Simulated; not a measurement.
# Si2LuPt2, r2SCAN: a self-consistent calculation at fixed positions

Program: an electronic-structure code (development build), plane waves with its own PAW datasets. The cell matches entry 1538219 of the Crystallography Open Database, at 1.009 times its volume per atom.

## Input

Lengths are in Å, energies in eV and positions fractional. Keys for the starting density, mixing and convergence are left out.

```yaml
crystal:
  lattice:
    - [0.0, 4.107052, 0.0]
    - [4.107052, 0.0, 0.0]
    - [2.053526, 2.053526, -4.983732]
  atoms:
    - { symbol: Si, position: [0.37, 0.37, 0.26] }
    - { symbol: Si, position: [0.63, 0.63, 0.74] }
    - { symbol: Lu, position: [0.0, 0.0, 0.0] }
    - { symbol: Pt, position: [0.75, 0.25, 0.5] }
    - { symbol: Pt, position: [0.25, 0.75, 0.5] }
kpoints:
  mp_grid: { grid: [5, 5, 4], shift: [0.0, 0.0, 0.5] }
magnetization:
  spin_polarized: false
scf:
  occupations: { method: fermi_dirac, width: 0.0186 }
  lower_state_search: "off"
hamiltonian:
  pseudopotentials: { kind: paw }
  xc: r2scan
basis:
  ecutwfc: 500
```

## Result

- Free energy: -41100.0994 eV per cell, -8220.0199 eV per atom (its zero depends on the PAW datasets)
- Energy extrapolated to zero smearing: -41100.0975 eV per cell
- Valence electrons: 69
- k-points at the start of the run: 30
- Spin: not polarised

Electrons near each atom are the smooth valence density's integral over a sphere (radii in Å: Si 1.40, Lu 1.40, Pt 1.40). The spheres may overlap, only waves up to 11 Å⁻¹ are summed, and the values aren't ionic charges.

| Atom | Electrons |
|---|---|
| Si 1 | 3.98 |
| Si 2 | 3.98 |
| Lu 3 | 22.75 |
| Pt 4 | 17.44 |
| Pt 5 | 17.44 |

Long-wave Fourier components of the smooth valence density, as its integral over the cell times exp(-iG·r), in electrons:

| h k l | d, Å | Re | Im |
|---|---|---|---|
| 0 0 1 | 4.984 | -8.70 | 0.00 |
| 0 1 0 | 3.797 | 16.8 | 0.00 |
| 0 1 1 | 3.797 | 16.8 | 0.00 |
| 1 0 0 | 3.797 | 16.8 | 0.00 |
| 1 0 1 | 3.797 | 16.8 | 0.00 |
| 1 1 1 | 2.904 | -2.47 | 0.00 |
| 1 -1 0 | 2.904 | -2.47 | 0.00 |
| 0 1 2 | 2.583 | 16.5 | 0.00 |
| 0 1 -1 | 2.583 | 16.5 | 0.00 |
| 1 0 2 | 2.583 | 16.5 | 0.00 |
| 1 0 -1 | 2.583 | 16.5 | 0.00 |
| 1 1 0 | 2.509 | 33.1 | 0.00 |
| 1 1 2 | 2.509 | 33.1 | 0.00 |
| 1 -1 1 | 2.509 | 33.1 | 0.00 |

This state isn't known to be the ground state.
